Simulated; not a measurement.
# Ni4As2O8, a composed functional: a self-consistent calculation at fixed positions

Program: an electronic-structure code (development build), plane waves with its own PAW datasets. The cell is a known structure type with other elements put in, at an estimated volume. It was generated, and needn't be a real material.

## Input

Lengths are in Å, energies in eV and positions fractional. Keys for the starting density, mixing and convergence are left out.

```yaml
crystal:
  lattice:
    - [0.0, 4.25261215, 4.25261215]
    - [4.25261215, 0.0, 4.25261215]
    - [4.25261215, 4.25261215, 0.0]
  atoms:
    - { symbol: Ni, position: [0.625, 0.625, 0.625] }
    - { symbol: Ni, position: [0.125, 0.625, 0.625] }
    - { symbol: Ni, position: [0.625, 0.625, 0.125] }
    - { symbol: Ni, position: [0.625, 0.125, 0.625] }
    - { symbol: As, position: [0.0, 0.0, 0.0] }
    - { symbol: As, position: [0.25, 0.25, 0.25] }
    - { symbol: O, position: [0.3658, 0.3658, 0.3658] }
    - { symbol: O, position: [0.3474, 0.8842, 0.8842] }
    - { symbol: O, position: [0.3658, 0.3658, 0.9026] }
    - { symbol: O, position: [0.8842, 0.3474, 0.8842] }
    - { symbol: O, position: [0.9026, 0.3658, 0.3658] }
    - { symbol: O, position: [0.8842, 0.8842, 0.8842] }
    - { symbol: O, position: [0.3658, 0.9026, 0.3658] }
    - { symbol: O, position: [0.8842, 0.8842, 0.3474] }
kpoints:
  mp_grid: { grid: [4, 4, 4], shift: [0.0, 0.0, 0.0] }
magnetization:
  spin_polarized: false
scf:
  occupations: { method: fermi_dirac }
  lower_state_search: "off"
hamiltonian:
  pseudopotentials: { kind: paw }
  xc: { exchange: { pbe: 0.3, rpw86: 0.7 }, correlation: lda }
basis:
  ecutwfc: 420
```

## Result

- Free energy: -38012.7242 eV per cell, -2715.1946 eV per atom (its zero depends on the PAW datasets)
- Energy extrapolated to zero smearing: -38012.3494 eV per cell
- Valence electrons: 150
- k-points at the start of the run: 8
- Spin: not polarised

Electrons near each atom are the smooth valence density's integral over a sphere (radii in Å: Ni 1.38, As 1.40, O 0.95). The spheres may overlap, only waves up to 11 Å⁻¹ are summed, and the values aren't ionic charges.

| Atom | Electrons |
|---|---|
| Ni 1 | 17.22 |
| Ni 2 | 17.22 |
| Ni 3 | 17.22 |
| Ni 4 | 17.22 |
| As 5 | 16.53 |
| As 6 | 16.53 |
| O 7 | 5.78 |
| O 8 | 5.78 |
| O 9 | 5.78 |
| O 10 | 5.78 |
| O 11 | 5.78 |
| O 12 | 5.78 |
| O 13 | 5.78 |
| O 14 | 5.78 |

Long-wave Fourier components of the smooth valence density, as its integral over the cell times exp(-iG·r), in electrons:

| h k l | d, Å | Re | Im |
|---|---|---|---|
| 0 0 1 | 4.910 | -7.53 | 7.53 |
| 0 1 0 | 4.910 | -7.53 | 7.53 |
| 1 0 0 | 4.910 | -7.53 | 7.53 |
| 1 1 1 | 4.910 | -7.53 | -7.53 |
| 0 1 -1 | 3.007 | 20.0 | 0.00 |
| 1 0 -1 | 3.007 | 20.0 | 0.00 |
| 1 1 2 | 3.007 | 20.0 | 0.00 |
| 1 2 1 | 3.007 | 20.0 | 0.00 |
| 1 -1 0 | 3.007 | 20.0 | 0.00 |
| 2 1 1 | 3.007 | 20.0 | 0.00 |
| 0 1 2 | 2.564 | 27.3 | 27.3 |
| 0 2 1 | 2.564 | 27.3 | 27.3 |
| 1 0 2 | 2.564 | 27.3 | 27.3 |
| 1 1 -1 | 2.564 | 27.3 | -27.3 |

This state isn't known to be the ground state.
